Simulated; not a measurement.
# KO3N, a composed functional: a self-consistent calculation at fixed positions

Program: an electronic-structure code (development build), plane waves with its own PAW datasets. The cell is a crystal's, with a point defect. It was generated, and needn't be a real material.

## Input

Lengths are in Å, energies in eV and positions fractional. Keys for the starting density, mixing and convergence are left out.

```yaml
crystal:
  lattice:
    - [2.546032, 1.556859, 2.694715]
    - [-2.639423, 1.463601, 2.830659]
    - [-0.12746, -3.223567, 2.870959]
  atoms:
    - { symbol: K, position: [0.488912, 0.492971, 0.502621] }
    - { symbol: O, position: [0.069883, 0.058785, 0.069849] }
    - { symbol: "N", position: [0.932617, 0.925335, 0.33052] }
    - { symbol: O, position: [0.332088, 0.928923, 0.931801] }
    - { symbol: O, position: [0.93086, 0.326206, 0.930622] }
kpoints:
  mp_grid: { grid: [5, 5, 4], shift: [0.5, 0.0, 0.5] }
magnetization:
  spin_polarized: false
scf:
  occupations: { method: cold, width: 0.2705 }
  lower_state_search: "off"
hamiltonian:
  pseudopotentials: { kind: paw }
  xc:
    exchange: { pbe: { weight: 1.0, kappa: 1.257, mu: 0.2047 } }
    correlation: { pbe: { weight: 1.0, beta: 0.0674 } }
basis:
  ecutwfc: 420
```

## Result

- Free energy: -3612.0256 eV per cell, -722.4051 eV per atom (its zero depends on the PAW datasets)
- Energy extrapolated to zero smearing: -3612.0256 eV per cell
- Valence electrons: 32
- k-points at the start of the run: 50
- Spin: not polarised

Electrons near each atom are the smooth valence density's integral over a sphere (radii in Å: K 1.40, O 0.95, N 1.02). The spheres may overlap, only waves up to 11 Å⁻¹ are summed, and the values aren't ionic charges.

| Atom | Electrons |
|---|---|
| K 1 | 7.91 |
| O 2 | 6.97 |
| N 3 | 5.38 |
| O 4 | 6.10 |
| O 5 | 6.14 |

Long-wave Fourier components of the smooth valence density, as the integral over the cell of the density times exp(-iG·r), in electrons:

| h k l | d, Å | Re | Im |
|---|---|---|---|
| 0 0 1 | 4.201 | 5.05 | -1.17 |
| 0 1 0 | 3.988 | 3.77 | -2.37 |
| 1 0 0 | 3.926 | 3.62 | -2.93 |
| 0 1 1 | 3.210 | 10.8 | -7.41 |
| 1 1 0 | 3.067 | 9.59 | -8.40 |
| 1 0 1 | 3.026 | 9.82 | -7.14 |
| 1 1 1 | 2.794 | 0.75 | -14.9 |
| 1 0 -1 | 2.733 | 6.31 | -0.17 |
| 0 1 -1 | 2.654 | 6.13 | -0.18 |
| 1 -1 0 | 2.589 | 4.03 | -0.11 |
| 1 -1 -1 | 2.260 | -6.92 | 5.63 |
| 1 1 -1 | 2.248 | -6.45 | -7.25 |
| 1 -1 1 | 2.152 | -6.92 | -5.50 |
| 0 0 2 | 2.100 | 7.99 | 4.45 |

This state isn't known to be the ground state.
